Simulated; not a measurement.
# V2O8MoBr, PBE: a self-consistent calculation at fixed positions

Program: an electronic-structure code (development build), plane waves with its own PAW datasets. The cell is a crystal's, with a point defect. It was generated, and needn't be a real material.

## Input

Lengths are in Å, energies in eV and positions fractional. Keys for the starting density, mixing and convergence are left out.

```yaml
crystal:
  lattice:
    - [-0.006573, 3.81421, -0.001434]
    - [10.253046, -1.924717, 0.024806]
    - [-0.010256, 0.001636, -4.372491]
  atoms:
    - { symbol: V, position: [0.186889, 0.361939, 0.043227] }
    - { symbol: V, position: [0.813678, 0.646232, 0.050476] }
    - { symbol: O, position: [0.134221, 0.382715, 0.453259] }
    - { symbol: O, position: [0.759907, 0.6098, 0.507993] }
    - { symbol: O, position: [0.068792, 0.176457, 0.85673] }
    - { symbol: O, position: [0.906714, 0.83396, 0.886732] }
    - { symbol: Mo, position: [0.978716, 0.011317, 0.049359] }
    - { symbol: O, position: [0.700515, 0.426798, 0.952096] }
    - { symbol: O, position: [0.346961, 0.603705, 0.844712] }
    - { symbol: O, position: [0.072911, 0.008192, 0.435574] }
    - { symbol: O, position: [0.482613, 0.985803, 0.053655] }
    - { symbol: Br, position: [0.460693, 0.185962, 0.548218] }
kpoints:
  mp_grid: { grid: [5, 2, 4], shift: [0.0, 0.5, 0.0] }
magnetization:
  spin_polarized: false
scf:
  occupations: { method: fermi_dirac }
  lower_state_search: "off"
hamiltonian:
  pseudopotentials: { kind: paw }
  xc: pbe
basis:
  ecutwfc: 420
```

## Result

- Free energy: -18095.6904 eV per cell, -1507.9742 eV per atom (its zero depends on the PAW datasets)
- Energy extrapolated to zero smearing: -18095.6009 eV per cell
- Valence electrons: 95
- k-points at the start of the run: 20
- Spin: not polarised

Electrons near each atom are the smooth valence density's integral over a sphere (radii in Å: V 1.40, O 0.95, Mo 1.40, Br 1.40). The spheres may overlap, only waves up to 11 Å⁻¹ are summed, and the values aren't ionic charges.

| Atom | Electrons |
|---|---|
| V 1 | 12.34 |
| V 2 | 11.96 |
| O 3 | 5.46 |
| O 4 | 5.36 |
| O 5 | 5.71 |
| O 6 | 5.57 |
| Mo 7 | 13.85 |
| O 8 | 5.53 |
| O 9 | 5.43 |
| O 10 | 5.72 |
| O 11 | 5.73 |
| Br 12 | 6.12 |

Long-wave Fourier components of the smooth valence density, as its integral over the cell times exp(-iG·r), in electrons:

| h k l | d, Å | Re | Im |
|---|---|---|---|
| 0 1 0 | 10.250 | -1.45 | -5.59 |
| 0 2 0 | 5.125 | 13.8 | -4.81 |
| 0 0 1 | 4.372 | 29.2 | 0.79 |
| 0 1 -1 | 4.029 | 1.47 | 6.90 |
| 0 1 1 | 4.015 | -0.69 | 1.00 |
| 1 -1 0 | 3.752 | 26.8 | -1.97 |
| 1 0 0 | 3.748 | 19.6 | 0.25 |
| 0 3 0 | 3.417 | 26.6 | -0.29 |
| 1 -2 0 | 3.335 | -9.36 | -3.76 |
| 0 2 -1 | 3.334 | 0.55 | 12.2 |
| 1 1 0 | 3.326 | -11.2 | -4.36 |
| 0 2 1 | 3.319 | 9.62 | -2.92 |
| 1 -1 1 | 2.850 | 6.79 | 3.56 |
| 1 0 -1 | 2.846 | 6.65 | 6.78 |

This state isn't known to be the ground state.
